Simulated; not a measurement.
# Pd4Br8, r2SCAN: a self-consistent calculation at fixed positions

Program: an electronic-structure code (development build), plane waves with its own PAW datasets. The cell is a known structure type with other elements put in, at an estimated volume. It was generated, and needn't be a real material.

## Input

Lengths are in Å, energies in eV and positions fractional. Keys for the starting density, mixing and convergence are left out.

```yaml
crystal:
  lattice:
    - [6.69676126, 0.0, 0.0]
    - [0.0, 6.69676126, 0.0]
    - [0.0, 0.0, 6.69676126]
  atoms:
    - { symbol: Pd, position: [0.0, 0.0, 0.0] }
    - { symbol: Pd, position: [0.5, 0.0, 0.5] }
    - { symbol: Pd, position: [0.5, 0.5, 0.0] }
    - { symbol: Pd, position: [0.0, 0.5, 0.5] }
    - { symbol: Br, position: [0.371, 0.371, 0.371] }
    - { symbol: Br, position: [0.129, 0.629, 0.871] }
    - { symbol: Br, position: [0.871, 0.129, 0.629] }
    - { symbol: Br, position: [0.629, 0.871, 0.129] }
    - { symbol: Br, position: [0.629, 0.629, 0.629] }
    - { symbol: Br, position: [0.871, 0.371, 0.129] }
    - { symbol: Br, position: [0.129, 0.871, 0.371] }
    - { symbol: Br, position: [0.371, 0.129, 0.871] }
kpoints:
  mp_grid: { grid: [3, 3, 3], shift: [0.0, 0.0, 0.0] }
magnetization:
  spin_polarized: false
scf:
  occupations: { method: fermi_dirac }
  lower_state_search: "off"
hamiltonian:
  pseudopotentials: { kind: paw }
  xc: r2scan
basis:
  ecutwfc: 500
```

## Result

- Free energy: -50287.1271 eV per cell, -4190.5939 eV per atom (its zero depends on the PAW datasets)
- Energy extrapolated to zero smearing: -50286.9310 eV per cell
- Valence electrons: 128
- k-points at the start of the run: 4
- Spin: not polarised

Electrons near each atom are the smooth valence density's integral over a sphere (radii in Å: Pd 1.40, Br 1.40). The spheres may overlap, only waves up to 11 Å⁻¹ are summed, and the values aren't ionic charges.

| Atom | Electrons |
|---|---|
| Pd 1 | 16.90 |
| Pd 2 | 16.90 |
| Pd 3 | 16.90 |
| Pd 4 | 16.90 |
| Br 5 | 6.00 |
| Br 6 | 6.00 |
| Br 7 | 6.00 |
| Br 8 | 6.00 |
| Br 9 | 6.00 |
| Br 10 | 6.00 |
| Br 11 | 6.00 |
| Br 12 | 6.00 |

Long-wave Fourier components of the smooth valence density, as the integral over the cell of the density times exp(-iG·r), in electrons:

| h k l | d, Å | Re | Im |
|---|---|---|---|
| 1 1 1 | 3.866 | 43.7 | 0.00 |
| 1 1 -1 | 3.866 | 43.7 | 0.00 |
| 1 -1 1 | 3.866 | 43.7 | 0.00 |
| 1 -1 -1 | 3.866 | 43.7 | 0.00 |
| 0 0 2 | 3.348 | 48.6 | 0.00 |
| 0 2 0 | 3.348 | 48.6 | 0.00 |
| 2 0 0 | 3.348 | 48.6 | 0.00 |
| 0 2 1 | 2.995 | 16.2 | 0.00 |
| 0 2 -1 | 2.995 | -16.2 | 0.00 |
| 1 0 2 | 2.995 | 16.2 | 0.00 |
| 1 0 -2 | 2.995 | -16.2 | 0.00 |
| 2 1 0 | 2.995 | 16.2 | 0.00 |
| 2 -1 0 | 2.995 | -16.2 | 0.00 |
| 1 1 2 | 2.734 | -9.20 | 0.00 |

This state isn't known to be the ground state.
